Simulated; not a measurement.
# P2Ba, r2SCAN: a self-consistent calculation at fixed positions

Program: an electronic-structure code (development build), plane waves with its own PAW datasets. The cell is a known structure type with other elements put in, at an estimated volume. It was generated, and needn't be a real material.

## Input

Lengths are in Å, energies in eV and positions fractional. Keys for the starting density, mixing and convergence are left out.

```yaml
crystal:
  lattice:
    - [2.23261, 3.866993, 0.0]
    - [-2.23261, 3.866993, 0.0]
    - [0.0, 0.0, 4.91276]
  atoms:
    - { symbol: P, position: [0.3333, 0.3334, 0.5] }
    - { symbol: P, position: [0.6666, 0.6667, 0.5] }
    - { symbol: Ba, position: [0.0, 0.0, 0.0] }
kpoints:
  mp_grid: { grid: [5, 5, 4], shift: [0.0, 0.0, 0.0] }
magnetization:
  spin_polarized: false
scf:
  occupations: { method: fermi_dirac }
  lower_state_search: "off"
hamiltonian:
  pseudopotentials: { kind: paw }
  xc: r2scan
basis:
  ecutwfc: 500
```

## Result

- Free energy: -7484.8843 eV per cell, -2494.9614 eV per atom (its zero depends on the PAW datasets)
- Energy extrapolated to zero smearing: -7484.8654 eV per cell
- Valence electrons: 20
- k-points at the start of the run: 27
- Spin: not polarised

Electrons near each atom are the smooth valence density's integral over a sphere (radii in Å: P 1.39, Ba 1.40). The spheres may overlap, only waves up to 11 Å⁻¹ are summed, and the values aren't ionic charges.

| Atom | Electrons |
|---|---|
| P 1 | 4.28 |
| P 2 | 4.28 |
| Ba 3 | 7.33 |

Long-wave Fourier components of the smooth valence density, as its integral over the cell times exp(-iG·r), in electrons:

| h k l | d, Å | Re | Im |
|---|---|---|---|
| 0 0 1 | 4.913 | -0.57 | 0.00 |
| 0 1 0 | 3.867 | 2.18 | 0.00 |
| 1 0 0 | 3.867 | 2.18 | 0.00 |
| 1 1 0 | 3.867 | 2.18 | 0.00 |
| 0 1 1 | 3.039 | 5.27 | 0.00 |
| 0 1 -1 | 3.039 | 5.27 | 0.00 |
| 1 0 1 | 3.039 | 5.27 | 0.00 |
| 1 0 -1 | 3.039 | 5.27 | 0.00 |
| 1 1 1 | 3.039 | 5.27 | 0.00 |
| 1 1 -1 | 3.039 | 5.27 | 0.00 |
| 0 0 2 | 2.456 | 3.57 | 0.00 |
| 1 -1 0 | 2.233 | 2.95 | 0.00 |
| 1 2 0 | 2.233 | 2.95 | 0.00 |
| 2 1 0 | 2.233 | 2.95 | 0.00 |

This state isn't known to be the ground state.
